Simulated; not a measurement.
# K4O6Pb4, PBE: a self-consistent calculation at fixed positions

Program: an electronic-structure code (development build), plane waves with its own PAW datasets. The cell is a slab in vacuum. It was generated, and needn't be a real material.

## Input

Lengths are in Å, energies in eV and positions fractional. Keys for the starting density, mixing and convergence are left out.

```yaml
crystal:
  lattice:
    - [7.105935, 0.0, 0.0]
    - [-2.29658, -7.07677, 0.0]
    - [0.0, 0.0, 23.54954624]
  atoms:
    - { symbol: K, position: [0.404631, 0.573074, 0.60735614] }
    - { symbol: K, position: [0.112369, 0.797984, 0.4682069] }
    - { symbol: K, position: [0.692542, 0.332069, 0.45397145] }
    - { symbol: K, position: [0.86238, 0.985755, 0.59317682] }
    - { symbol: O, position: [0.098016, 0.47015, 0.39684625] }
    - { symbol: O, position: [0.735293, 0.643161, 0.52859408] }
    - { symbol: O, position: [0.314935, 0.167323, 0.4117367] }
    - { symbol: O, position: [0.78418, 0.706562, 0.39264386] }
    - { symbol: O, position: [0.885119, 0.063967, 0.47441193] }
    - { symbol: O, position: [0.149516, 0.774632, 0.58481652] }
    - { symbol: Pb, position: [0.155, 0.297533, 0.47389245] }
    - { symbol: Pb, position: [0.648251, 0.804602, 0.4668442] }
    - { symbol: Pb, position: [0.383572, 0.031377, 0.59238562] }
    - { symbol: Pb, position: [0.8735, 0.534633, 0.59431161] }
kpoints:
  mp_grid: { grid: [3, 3, 1], shift: [0.0, 0.0, 0.0] }
magnetization:
  spin_polarized: false
scf:
  occupations: { method: fermi_dirac }
hamiltonian:
  pseudopotentials: { kind: paw }
  xc: pbe
basis:
  ecutwfc: 420
efield:
  axis: 3
  dipole_correction: true
```

## Result

- Free energy: -57172.8228 eV per cell, -4083.7731 eV per atom (its zero depends on the PAW datasets)
- Energy extrapolated to zero smearing: -57172.5506 eV per cell
- Valence electrons: 128
- k-points at the start of the run: 5
- Spin: not polarised

Electrons near each atom are the smooth valence density's integral over a sphere (radii in Å: K 1.40, O 0.95, Pb 1.40). The spheres may overlap, only waves up to 11 Å⁻¹ are summed, and the values aren't ionic charges.

| Atom | Electrons |
|---|---|
| K 1 | 7.84 |
| K 2 | 7.86 |
| K 3 | 7.84 |
| K 4 | 7.86 |
| O 5 | 5.28 |
| O 6 | 5.65 |
| O 7 | 5.35 |
| O 8 | 5.33 |
| O 9 | 5.61 |
| O 10 | 5.60 |
| Pb 11 | 12.00 |
| Pb 12 | 12.12 |
| Pb 13 | 12.02 |
| Pb 14 | 12.06 |

Long-wave Fourier components of the smooth valence density, as its integral over the cell times exp(-iG·r), in electrons:

| h k l | d, Å | Re | Im |
|---|---|---|---|
| 0 0 1 | 23.549 | -113 | 8.68 |
| 0 0 2 | 11.775 | 74.7 | -11.4 |
| 0 0 3 | 7.850 | -27.9 | 5.61 |
| 0 1 0 | 7.077 | -1.86 | 12.3 |
| 0 1 1 | 6.777 | -5.98 | -8.16 |
| 0 1 -1 | 6.777 | 7.08 | -12.4 |
| 1 0 0 | 6.759 | 11.8 | 5.83 |
| 1 0 1 | 6.497 | -9.80 | -9.01 |
| 1 0 -1 | 6.497 | -12.1 | -3.15 |
| 0 1 2 | 6.066 | 13.9 | 1.91 |
| 0 1 -2 | 6.066 | -8.75 | 8.34 |
| 0 0 4 | 5.887 | -10.6 | 7.04 |
| 1 -1 0 | 5.877 | 9.52 | -6.58 |
| 1 0 2 | 5.862 | 7.02 | 11.0 |

This state isn't known to be the ground state.
